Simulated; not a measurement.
# Lu2Cs2Cl6Zn2, PBE with spin-orbit coupling: a self-consistent calculation at fixed positions

Program: an electronic-structure code (development build), plane waves with its own PAW datasets. The cell is a known structure type with other elements put in, at an estimated volume. It was generated, and needn't be a real material.

## Input

Lengths are in Å, energies in eV and positions fractional. Keys for the starting density, mixing and convergence are left out.

```yaml
crystal:
  lattice:
    - [4.138106, 0.0, 0.0]
    - [2.069053, -7.772455, 0.0]
    - [0.0, 0.0, -10.955347]
  atoms:
    - { symbol: Lu, position: [0.0, 0.0, 0.0] }
    - { symbol: Lu, position: [0.0, 0.0, 0.5] }
    - { symbol: Cs, position: [0.74053, 0.51894, 0.75] }
    - { symbol: Cs, position: [0.25947, 0.48106, 0.25] }
    - { symbol: Cl, position: [0.37981, 0.24038, 0.93795] }
    - { symbol: Cl, position: [0.62019, 0.75962, 0.43795] }
    - { symbol: Cl, position: [0.62019, 0.75962, 0.06205] }
    - { symbol: Cl, position: [0.37981, 0.24038, 0.56205] }
    - { symbol: Cl, position: [0.05473, 0.89054, 0.75] }
    - { symbol: Cl, position: [0.94527, 0.10946, 0.25] }
    - { symbol: Zn, position: [0.45985, 0.0803, 0.75] }
    - { symbol: Zn, position: [0.54015, 0.9197, 0.25] }
kpoints:
  mp_grid: { grid: [5, 3, 2], shift: [0.5, 0.0, 0.0] }
magnetization:
  noncollinear: true
  spin_orbit: true
scf:
  occupations: { method: fermi_dirac }
hamiltonian:
  pseudopotentials: { kind: paw_fr }
  xc: pbe
basis:
  ecutwfc: 420
```

## Result

- Free energy: -53973.9820 eV per cell, -4497.8318 eV per atom (its zero depends on the PAW datasets)
- Energy extrapolated to zero smearing: -53973.8183 eV per cell
- Valence electrons: 134
- k-points at the start of the run: 16
- Spin: spinor wavefunctions, with every site's spin moment under 0.01 μB

Electrons near each atom are the smooth valence density's integral over a sphere (radii in Å: Lu 1.40, Cs 1.40, Cl 1.28, Zn 1.40). The spheres may overlap, only waves up to 11 Å⁻¹ are summed, and the values aren't ionic charges.

| Atom | Electrons |
|---|---|
| Lu 1 | 22.71 |
| Lu 2 | 22.71 |
| Cs 3 | 6.68 |
| Cs 4 | 6.68 |
| Cl 5 | 6.25 |
| Cl 6 | 6.25 |
| Cl 7 | 6.25 |
| Cl 8 | 6.25 |
| Cl 9 | 6.26 |
| Cl 10 | 6.26 |
| Zn 11 | 11.28 |
| Zn 12 | 11.28 |

Long-wave Fourier components of the smooth valence density, as its integral over the cell times exp(-iG·r), in electrons:

| h k l | d, Å | Re | Im |
|---|---|---|---|
| 0 1 0 | 7.772 | 62.8 | 0.00 |
| 0 1 1 | 6.339 | 10.4 | 0.00 |
| 0 1 -1 | 6.339 | -10.4 | 0.00 |
| 0 0 2 | 5.478 | 14.8 | 0.00 |
| 0 1 2 | 4.478 | 26.6 | 0.00 |
| 0 1 -2 | 4.478 | 26.6 | 0.00 |
| 1 0 0 | 3.999 | 15.0 | 0.00 |
| 1 1 0 | 3.999 | 15.0 | 0.00 |
| 0 2 0 | 3.886 | 41.0 | 0.00 |
| 1 0 1 | 3.756 | 3.75 | 0.00 |
| 1 0 -1 | 3.756 | -3.75 | 0.00 |
| 1 1 1 | 3.756 | -3.75 | 0.00 |
| 1 1 -1 | 3.756 | 3.75 | 0.00 |
| 0 2 1 | 3.663 | 9.81 | 0.00 |

This state isn't known to be the ground state.
